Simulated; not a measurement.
# Mn2Cl6Cs2, PBE: a self-consistent calculation at fixed positions

Program: an electronic-structure code (development build), plane waves with its own PAW datasets. The cell is a known structure type with other elements put in, then strained and with its atoms displaced. It was generated, and needn't be a real material.

## Input

Lengths are in Å, energies in eV and positions fractional. Keys for the starting density, mixing and convergence are left out.

```yaml
crystal:
  lattice:
    - [3.174281, 5.578598, -0.001494]
    - [-3.168593, 5.575314, 0.051447]
    - [-0.0455, 0.024787, 5.505414]
  atoms:
    - { symbol: Mn, position: [0.015319, 0.984164, 0.994141] }
    - { symbol: Mn, position: [0.018176, 0.996389, 0.495454] }
    - { symbol: Cl, position: [0.174756, 0.636473, 0.24159] }
    - { symbol: Cl, position: [0.37237, 0.814451, 0.748842] }
    - { symbol: Cl, position: [0.190624, 0.192619, 0.238652] }
    - { symbol: Cl, position: [0.808869, 0.384274, 0.750918] }
    - { symbol: Cl, position: [0.609412, 0.202661, 0.250764] }
    - { symbol: Cl, position: [0.817027, 0.809063, 0.740924] }
    - { symbol: Cs, position: [0.662133, 0.667736, 0.257478] }
    - { symbol: Cs, position: [0.340567, 0.321775, 0.75968] }
kpoints:
  mp_grid: { grid: [3, 3, 3], shift: [0.0, 0.5, 0.0] }
magnetization:
  spin_polarized: false
scf:
  occupations: { method: fermi_dirac }
  lower_state_search: "off"
hamiltonian:
  pseudopotentials: { kind: paw }
  xc: pbe
basis:
  ecutwfc: 420
```

## Result

- Free energy: -25622.2546 eV per cell, -2562.2255 eV per atom (its zero depends on the PAW datasets)
- Energy extrapolated to zero smearing: -25622.0826 eV per cell
- Valence electrons: 90
- k-points at the start of the run: 14
- Spin: not polarised

Electrons near each atom are the smooth valence density's integral over a sphere (radii in Å: Mn 1.40, Cl 1.28, Cs 1.40). The spheres may overlap, only waves up to 11 Å⁻¹ are summed, and the values aren't ionic charges.

| Atom | Electrons |
|---|---|
| Mn 1 | 14.34 |
| Mn 2 | 14.29 |
| Cl 3 | 6.32 |
| Cl 4 | 6.32 |
| Cl 5 | 6.29 |
| Cl 6 | 6.28 |
| Cl 7 | 6.27 |
| Cl 8 | 6.28 |
| Cs 9 | 6.79 |
| Cs 10 | 6.79 |

Long-wave Fourier components of the smooth valence density, as its integral over the cell times exp(-iG·r), in electrons:

| h k l | d, Å | Re | Im |
|---|---|---|---|
| 1 1 0 | 5.577 | 20.3 | -1.11 |
| 1 0 0 | 5.516 | 20.2 | -3.01 |
| 0 1 0 | 5.511 | 20.5 | 1.66 |
| 0 0 1 | 5.505 | 0.43 | 0.12 |
| 1 1 1 | 3.935 | 2.87 | 1.35 |
| 0 1 1 | 3.932 | -2.93 | 0.49 |
| 1 0 -1 | 3.916 | 3.09 | -1.16 |
| 1 1 -1 | 3.900 | -2.82 | 1.34 |
| 1 0 1 | 3.877 | -2.77 | -0.73 |
| 0 1 -1 | 3.858 | 2.44 | -0.33 |
| 2 1 0 | 3.209 | 21.6 | -2.92 |
| 1 2 0 | 3.206 | 21.8 | 1.20 |
| 1 -1 0 | 3.171 | 21.4 | -5.64 |
| 1 2 1 | 2.790 | -0.57 | 2.01 |

This state isn't known to be the ground state.
